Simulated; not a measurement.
# Cu2F6Na2, r2SCAN +U: a self-consistent calculation at fixed positions

Program: an electronic-structure code (development build), plane waves with its own PAW datasets. The cell is a known structure type with other elements put in, at an estimated volume. It was generated, and needn't be a real material.

## Input

Lengths are in Å, energies in eV and positions fractional. Keys for the starting density, mixing and convergence are left out.

```yaml
crystal:
  lattice:
    - [4.08794051, 0.0, 0.0]
    - [0.0, 4.08794051, 0.0]
    - [0.0, 0.0, 8.17588103]
  atoms:
    - { symbol: Cu, position: [0.0, 0.0, 0.0], spin: 1.0 }
    - { symbol: Cu, position: [0.0, 0.0, 0.5], spin: -1.0 }
    - { symbol: F, position: [0.5, 0.0, 0.0] }
    - { symbol: F, position: [0.5, 0.0, 0.5] }
    - { symbol: F, position: [0.0, 0.5, 0.0] }
    - { symbol: F, position: [0.0, 0.5, 0.5] }
    - { symbol: F, position: [0.0, 0.0, 0.25] }
    - { symbol: F, position: [0.0, 0.0, 0.75] }
    - { symbol: Na, position: [0.5, 0.5, 0.25] }
    - { symbol: Na, position: [0.5, 0.5, 0.75] }
kpoints:
  mp_grid: { grid: [5, 5, 3], shift: [0.5, 0.5, 0.0] }
magnetization:
  spin_polarized: true
scf:
  occupations: { method: fermi_dirac, width: 0.0115 }
hamiltonian:
  pseudopotentials: { kind: paw }
  xc: r2scan
  hubbard:
    projectors: all-electron-ortho-atomic
    sites: [{ species: Cu, l: d, u_eff: 6.81 }]
basis:
  ecutwfc: 500
```

## Result

- Free energy: -21101.1095 eV per cell, -2110.1109 eV per atom (its zero depends on the PAW datasets)
- Energy extrapolated to zero smearing: -21101.1095 eV per cell
- Valence electrons: 98
- k-points at the start of the run: 38 (the crystal's symmetry wasn't imposed)
- Spin: collinear
- Total spin moment of the cell: about 0.0 μB

Electrons near each atom are the smooth valence density's integral over a sphere (radii in Å: Cu 1.40, F 0.96, Na 1.40). The spheres may overlap, only waves up to 11 Å⁻¹ are summed, and the values aren't ionic charges. The spin moments are the program's own, from other spheres that don't overlap.

| Atom | Electrons | Spin moment, μB |
|---|---|---|
| Cu 1 | 18.44 | 0.89 |
| Cu 2 | 18.44 | -0.89 |
| F 3 | 6.73 | 0.01 |
| F 4 | 6.73 | -0.01 |
| F 5 | 6.73 | 0.01 |
| F 6 | 6.73 | -0.01 |
| F 7 | 6.72 | 0.00 |
| F 8 | 6.72 | 0.00 |
| Na 9 | 8.05 | 0.00 |
| Na 10 | 8.05 | 0.00 |

Long-wave Fourier components of the smooth valence density, as the integral over the cell of the density times exp(-iG·r), in electrons:

| h k l | d, Å | Re | Im |
|---|---|---|---|
| 0 0 2 | 4.088 | 29.8 | 0.00 |
| 0 1 0 | 4.088 | 29.6 | 0.00 |
| 1 0 0 | 4.088 | 29.6 | 0.00 |
| 0 1 2 | 2.891 | 30.4 | 0.00 |
| 0 1 -2 | 2.891 | 30.4 | 0.00 |
| 1 0 2 | 2.891 | 30.4 | 0.00 |
| 1 0 -2 | 2.891 | 30.4 | 0.00 |
| 1 1 0 | 2.891 | 30.3 | 0.00 |
| 1 -1 0 | 2.891 | 30.3 | 0.00 |
| 1 1 2 | 2.360 | -14.7 | 0.00 |
| 1 1 -2 | 2.360 | -14.7 | 0.00 |
| 1 -1 2 | 2.360 | -14.7 | 0.00 |
| 1 -1 -2 | 2.360 | -14.7 | 0.00 |
| 0 0 4 | 2.044 | 58.8 | 0.00 |

This state isn't known to be the ground state.
